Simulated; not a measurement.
# Er2MgZrO6, PBE: a self-consistent calculation at fixed positions

Program: an electronic-structure code (development build), plane waves with its own PAW datasets. The cell is a known structure type with other elements put in, then strained and with its atoms displaced. It was generated, and needn't be a real material.

## Input

Lengths are in Å, energies in eV and positions fractional. Keys for the starting density, mixing and convergence are left out.

```yaml
crystal:
  lattice:
    - [0.000474, 3.971965, 3.978452]
    - [3.957717, -0.000129, 3.979055]
    - [3.945351, 3.960201, 0.012238]
  atoms:
    - { symbol: Er, position: [0.239422, 0.253208, 0.259759] }
    - { symbol: Er, position: [0.754287, 0.718898, 0.764006] }
    - { symbol: Mg, position: [0.981427, 0.010064, 0.011639] }
    - { symbol: Zr, position: [0.508092, 0.485928, 0.500591] }
    - { symbol: O, position: [0.777527, 0.242752, 0.257042] }
    - { symbol: O, position: [0.263509, 0.75164, 0.244417] }
    - { symbol: O, position: [0.2548, 0.741959, 0.739113] }
    - { symbol: O, position: [0.773133, 0.250941, 0.737799] }
    - { symbol: O, position: [0.258003, 0.25854, 0.739653] }
    - { symbol: O, position: [0.753444, 0.767834, 0.228347] }
kpoints:
  mp_grid: { grid: [4, 4, 4], shift: [0.0, 0.5, 0.0] }
magnetization:
  spin_polarized: false
scf:
  occupations: { method: fermi_dirac }
  lower_state_search: "off"
hamiltonian:
  pseudopotentials: { kind: paw }
  xc: pbe
basis:
  ecutwfc: 420
```

## Result

- Free energy: -33695.6690 eV per cell, -3369.5669 eV per atom (its zero depends on the PAW datasets)
- Energy extrapolated to zero smearing: -33695.0445 eV per cell
- Valence electrons: 102
- k-points at the start of the run: 32
- Spin: not polarised

Electrons near each atom are the smooth valence density's integral over a sphere (radii in Å: Er 1.40, Mg 1.40, Zr 1.40, O 0.95). The spheres may overlap, only waves up to 11 Å⁻¹ are summed, and the values aren't ionic charges.

| Atom | Electrons |
|---|---|
| Er 1 | 19.69 |
| Er 2 | 19.69 |
| Mg 3 | 10.48 |
| Zr 4 | 11.41 |
| O 5 | 5.77 |
| O 6 | 5.70 |
| O 7 | 5.69 |
| O 8 | 5.73 |
| O 9 | 5.75 |
| O 10 | 5.69 |

Long-wave Fourier components of the smooth valence density, as its integral over the cell times exp(-iG·r), in electrons:

| h k l | d, Å | Re | Im |
|---|---|---|---|
| 0 1 0 | 4.582 | -3.61 | -1.63 |
| 1 1 1 | 4.581 | 0.01 | -0.32 |
| 1 0 0 | 4.580 | 2.45 | 1.34 |
| 0 0 1 | 4.562 | -0.12 | -0.60 |
| 1 1 0 | 3.973 | -7.22 | -3.51 |
| 1 0 1 | 3.966 | -7.45 | 2.14 |
| 0 1 1 | 3.951 | -7.31 | -0.80 |
| 2 1 1 | 2.811 | 31.4 | 2.89 |
| 1 2 1 | 2.806 | 31.0 | 3.57 |
| 1 -1 0 | 2.803 | 31.1 | 1.27 |
| 0 1 -1 | 2.803 | 31.1 | 7.51 |
| 1 0 -1 | 2.797 | 31.1 | 4.37 |
| 1 1 2 | 2.795 | 31.5 | -0.57 |
| 2 2 1 | 2.397 | -1.88 | -0.39 |

This state isn't known to be the ground state.
